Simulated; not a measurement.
# Mg2Fe4O8, PBE +U: a self-consistent calculation at fixed positions

Program: an electronic-structure code (development build), plane waves with its own PAW datasets. The cell is strained, with displaced atoms. It was generated, and needn't be a real material.

## Input

Lengths are in Å, energies in eV and positions fractional. Keys for the starting density, mixing and convergence are left out.

```yaml
crystal:
  lattice:
    - [0.081977, 4.071005, 4.165665]
    - [4.386579, 0.069718, 4.177923]
    - [4.428877, 4.125561, 0.027421]
  atoms:
    - { symbol: Mg, position: [8.7e-05, 0.995032, 0.002009] }
    - { symbol: Mg, position: [0.243798, 0.258198, 0.24496] }
    - { symbol: Fe, position: [0.620421, 0.628482, 0.624272] }
    - { symbol: Fe, position: [0.139645, 0.629462, 0.617631] }
    - { symbol: Fe, position: [0.628806, 0.622826, 0.12294] }
    - { symbol: Fe, position: [0.620207, 0.129286, 0.625226] }
    - { symbol: O, position: [0.377786, 0.382992, 0.369504] }
    - { symbol: O, position: [0.377043, 0.871223, 0.872321] }
    - { symbol: O, position: [0.380757, 0.381977, 0.860612] }
    - { symbol: O, position: [0.848184, 0.393341, 0.879618] }
    - { symbol: O, position: [0.884351, 0.379716, 0.370028] }
    - { symbol: O, position: [0.883582, 0.870705, 0.876672] }
    - { symbol: O, position: [0.382921, 0.872453, 0.370315] }
    - { symbol: O, position: [0.870426, 0.870773, 0.377239] }
kpoints:
  mp_grid: { grid: [4, 4, 4], shift: [0.5, 0.5, 0.5] }
magnetization:
  spin_polarized: true
scf:
  occupations: { method: fermi_dirac }
hamiltonian:
  pseudopotentials: { kind: paw }
  xc: pbe
  hubbard:
    projectors: all-electron-ortho-atomic
    sites: [{ species: Fe, l: d, u: 4.7, j: 0.64 }]
basis:
  ecutwfc: 420
```

## Result

- Free energy: -26303.4225 eV per cell, -1878.8159 eV per atom (its zero depends on the PAW datasets)
- Energy extrapolated to zero smearing: -26303.4221 eV per cell
- Valence electrons: 132
- k-points at the start of the run: 32
- Spin: collinear
- Total spin moment of the cell: about 10.0 μB

Electrons near each atom are the smooth valence density's integral over a sphere (radii in Å: Mg 1.40, Fe 1.40, O 0.95). The spheres may overlap, only waves up to 11 Å⁻¹ are summed, and the values aren't ionic charges. The spin moments are the program's own, from other spheres that don't overlap.

| Atom | Electrons | Spin moment, μB |
|---|---|---|
| Mg 1 | 10.79 | 0.00 |
| Mg 2 | 10.86 | 0.00 |
| Fe 3 | 15.67 | -3.87 |
| Fe 4 | 15.51 | 3.85 |
| Fe 5 | 15.56 | 3.93 |
| Fe 6 | 15.40 | 3.90 |
| O 7 | 5.73 | 0.33 |
| O 8 | 5.75 | 0.12 |
| O 9 | 5.76 | 0.12 |
| O 10 | 5.73 | 0.08 |
| O 11 | 5.76 | 0.12 |
| O 12 | 5.73 | 0.31 |
| O 13 | 5.76 | 0.10 |
| O 14 | 5.73 | 0.10 |

Long-wave Fourier components of the smooth valence density, as its integral over the cell times exp(-iG·r), in electrons:

| h k l | d, Å | Re | Im |
|---|---|---|---|
| 1 1 1 | 4.906 | -11.1 | -9.21 |
| 0 0 1 | 4.865 | -10.7 | 10.2 |
| 0 1 0 | 4.800 | -12.2 | 12.3 |
| 1 0 0 | 4.783 | -12.3 | 10.2 |
| 0 1 1 | 4.365 | -0.40 | 0.39 |
| 1 1 0 | 4.158 | 1.78 | 0.22 |
| 1 0 1 | 4.062 | 1.40 | -0.73 |
| 1 2 1 | 3.025 | 14.2 | 0.36 |
| 1 1 2 | 3.018 | 14.3 | -0.45 |
| 1 0 -1 | 2.997 | 14.2 | 3.75 |
| 1 -1 0 | 2.931 | 14.2 | -0.20 |
| 2 1 1 | 2.911 | 14.1 | 3.94 |
| 0 1 -1 | 2.901 | 14.0 | -0.69 |
| 1 2 2 | 2.632 | 21.0 | -19.9 |

This state isn't known to be the ground state.
